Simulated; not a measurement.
# Na2S2O8, PBE: a self-consistent calculation at fixed positions

Program: an electronic-structure code (development build), plane waves with its own PAW datasets. The cell is strained, with displaced atoms. It was generated, and needn't be a real material.

## Input

Lengths are in Å, energies in eV and positions fractional. Keys for the starting density, mixing and convergence are left out.

```yaml
crystal:
  lattice:
    - [4.958164, 0.104169, -0.011899]
    - [-0.62612, 5.66048, 0.093402]
    - [-1.50326, -1.420536, 5.956102]
  atoms:
    - { symbol: Na, position: [0.034919, 0.299619, 0.172968] }
    - { symbol: Na, position: [0.975893, 0.656495, 0.822667] }
    - { symbol: S, position: [0.587589, 0.788145, 0.233906] }
    - { symbol: S, position: [0.397245, 0.229917, 0.768237] }
    - { symbol: O, position: [0.606619, 0.026281, 0.427915] }
    - { symbol: O, position: [0.416473, 0.984987, 0.59267] }
    - { symbol: O, position: [0.829796, 0.898338, 0.113519] }
    - { symbol: O, position: [0.171089, 0.081223, 0.885591] }
    - { symbol: O, position: [0.293643, 0.659363, 0.129573] }
    - { symbol: O, position: [0.684985, 0.364, 0.86758] }
    - { symbol: O, position: [0.767126, 0.642244, 0.380763] }
    - { symbol: O, position: [0.166313, 0.323696, 0.600721] }
kpoints:
  mp_grid: { grid: [4, 3, 3], shift: [0.5, 0.0, 0.0] }
magnetization:
  spin_polarized: false
scf:
  occupations: { method: fermi_dirac }
  lower_state_search: "off"
hamiltonian:
  pseudopotentials: { kind: paw }
  xc: pbe
basis:
  ecutwfc: 420
```

## Result

- Free energy: -9309.2167 eV per cell, -775.7681 eV per atom (its zero depends on the PAW datasets)
- Energy extrapolated to zero smearing: -9309.2161 eV per cell
- Valence electrons: 78
- k-points at the start of the run: 18
- Spin: not polarised

Electrons near each atom are the smooth valence density's integral over a sphere (radii in Å: Na 1.40, S 1.32, O 0.95). The spheres may overlap, only waves up to 11 Å⁻¹ are summed, and the values aren't ionic charges.

| Atom | Electrons |
|---|---|
| Na 1 | 8.31 |
| Na 2 | 8.40 |
| S 3 | 8.28 |
| S 4 | 8.16 |
| O 5 | 5.66 |
| O 6 | 5.65 |
| O 7 | 5.59 |
| O 8 | 5.57 |
| O 9 | 5.85 |
| O 10 | 5.86 |
| O 11 | 5.81 |
| O 12 | 5.76 |

Long-wave Fourier components of the smooth valence density, as its integral over the cell times exp(-iG·r), in electrons:

| h k l | d, Å | Re | Im |
|---|---|---|---|
| 0 0 1 | 5.974 | 6.05 | 0.27 |
| 0 1 0 | 5.545 | 2.24 | -0.91 |
| 1 0 0 | 4.760 | 4.99 | 0.27 |
| 0 1 -1 | 4.575 | -15.2 | 2.20 |
| 1 0 -1 | 4.329 | 2.63 | -1.79 |
| 1 -1 0 | 3.892 | -0.11 | 0.52 |
| 0 1 1 | 3.694 | 3.99 | 0.48 |
| 1 1 -1 | 3.455 | 18.3 | 2.21 |
| 1 1 0 | 3.385 | -19.2 | -3.06 |
| 1 -1 -1 | 3.371 | -18.8 | 0.74 |
| 1 0 1 | 3.316 | 18.9 | -0.95 |
| 1 -1 1 | 3.161 | 25.2 | -3.74 |
| 0 0 2 | 2.987 | -5.62 | -0.53 |
| 1 0 -2 | 2.903 | 7.92 | 1.82 |

This state isn't known to be the ground state.
